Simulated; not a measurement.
# Th2SbN2, LDA: a self-consistent calculation at fixed positions

Program: an electronic-structure code (development build), plane waves with its own PAW datasets. The cell is a known structure type with other elements put in, at an estimated volume. It was generated, and needn't be a real material.

## Input

Lengths are in Å, energies in eV and positions fractional. Keys for the starting density, mixing and convergence are left out.

```yaml
crystal:
  lattice:
    - [0.0, 4.08224, 0.0]
    - [4.08224, 0.0, 0.0]
    - [2.04112, 2.04112, -6.488467]
  atoms:
    - { symbol: Th, position: [0.344, 0.344, 0.312] }
    - { symbol: Th, position: [0.656, 0.656, 0.688] }
    - { symbol: Sb, position: [0.0, 0.0, 0.0] }
    - { symbol: "N", position: [0.25, 0.75, 0.5] }
    - { symbol: "N", position: [0.75, 0.25, 0.5] }
kpoints:
  mp_grid: { grid: [5, 5, 3], shift: [0.5, 0.5, 0.5] }
magnetization:
  spin_polarized: false
scf:
  occupations: { method: fermi_dirac }
  lower_state_search: "off"
hamiltonian:
  pseudopotentials: { kind: paw }
  xc: lda
basis:
  ecutwfc: 420
```

## Result

- Free energy: -32835.8754 eV per cell, -6567.1751 eV per atom (its zero depends on the PAW datasets)
- Energy extrapolated to zero smearing: -32835.8090 eV per cell
- Valence electrons: 49
- k-points at the start of the run: 24
- Spin: not polarised

Electrons near each atom are the smooth valence density's integral over a sphere (radii in Å: Th 1.40, Sb 1.40, N 1.02). The spheres may overlap, only waves up to 11 Å⁻¹ are summed, and the values aren't ionic charges.

| Atom | Electrons |
|---|---|
| Th 1 | 8.67 |
| Th 2 | 8.67 |
| Sb 3 | 13.15 |
| N 4 | 4.90 |
| N 5 | 4.90 |

Long-wave Fourier components of the smooth valence density, as its integral over the cell times exp(-iG·r), in electrons:

| h k l | d, Å | Re | Im |
|---|---|---|---|
| 0 0 1 | 6.489 | -3.28 | 0.00 |
| 0 1 0 | 3.894 | 4.25 | 0.00 |
| 0 1 1 | 3.894 | 4.25 | 0.00 |
| 1 0 0 | 3.894 | 4.25 | 0.00 |
| 1 0 1 | 3.894 | 4.25 | 0.00 |
| 0 0 2 | 3.244 | 10.5 | 0.00 |
| 0 1 2 | 2.969 | 16.3 | 0.00 |
| 0 1 -1 | 2.969 | 16.3 | 0.00 |
| 1 0 2 | 2.969 | 16.3 | 0.00 |
| 1 0 -1 | 2.969 | 16.3 | 0.00 |
| 1 1 1 | 2.887 | 8.92 | 0.00 |
| 1 -1 0 | 2.887 | 8.92 | 0.00 |
| 1 1 0 | 2.637 | 11.9 | 0.00 |
| 1 1 2 | 2.637 | 11.9 | 0.00 |

This state isn't known to be the ground state.
